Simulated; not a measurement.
# Se2NdRb, PBE: a self-consistent calculation at fixed positions

Program: an electronic-structure code (development build), plane waves with its own PAW datasets. The cell matches entry 4318772 of the Crystallography Open Database, at 0.974 times its volume per atom.

## Input

Lengths are in Å, energies in eV and positions fractional. Keys for the starting density, mixing and convergence are left out.

```yaml
crystal:
  lattice:
    - [2.14283, 3.711486, 0.0]
    - [-2.14283, 3.711486, 0.0]
    - [0.0, -2.474324, 7.82167]
  atoms:
    - { symbol: Se, position: [0.23382, 0.23382, 0.70146] }
    - { symbol: Se, position: [0.76618, 0.76618, 0.29854] }
    - { symbol: Nd, position: [0.5, 0.5, 0.5] }
    - { symbol: Rb, position: [0.0, 0.0, 0.0] }
kpoints:
  mp_grid: { grid: [5, 5, 3], shift: [0.5, 0.5, 0.0] }
magnetization:
  spin_polarized: false
scf:
  occupations: { method: fermi_dirac }
  lower_state_search: "off"
hamiltonian:
  pseudopotentials: { kind: paw }
  xc: pbe
basis:
  ecutwfc: 420
```

## Result

- Free energy: -21541.6729 eV per cell, -5385.4182 eV per atom (its zero depends on the PAW datasets)
- Energy extrapolated to zero smearing: -21541.3489 eV per cell
- Valence electrons: 55
- k-points at the start of the run: 24
- Spin: not polarised

Electrons near each atom are the smooth valence density's integral over a sphere (radii in Å: Se 1.40, Nd 1.40, Rb 1.40). The spheres may overlap, only waves up to 11 Å⁻¹ are summed, and the values aren't ionic charges.

| Atom | Electrons |
|---|---|
| Se 1 | 15.12 |
| Se 2 | 15.12 |
| Nd 3 | 11.47 |
| Rb 4 | 7.46 |

Long-wave Fourier components of the smooth valence density, as its integral over the cell times exp(-iG·r), in electrons:

| h k l | d, Å | Re | Im |
|---|---|---|---|
| 0 0 1 | 7.822 | -13.5 | 0.00 |
| 0 0 2 | 3.911 | -6.77 | 0.00 |
| 0 1 0 | 3.666 | -0.36 | 0.00 |
| 1 0 0 | 3.666 | -0.36 | 0.00 |
| 1 1 -1 | 3.666 | -0.36 | 0.00 |
| 0 1 -1 | 3.539 | -10.8 | 0.00 |
| 1 0 -1 | 3.539 | -10.8 | 0.00 |
| 1 1 0 | 3.539 | -10.8 | 0.00 |
| 0 1 1 | 3.136 | 32.0 | 0.00 |
| 1 0 1 | 3.136 | 32.0 | 0.00 |
| 1 1 -2 | 3.136 | 32.0 | 0.00 |
| 0 1 -2 | 2.911 | 8.13 | 0.00 |
| 1 0 -2 | 2.911 | 8.13 | 0.00 |
| 1 1 1 | 2.911 | 8.13 | 0.00 |

This state isn't known to be the ground state.
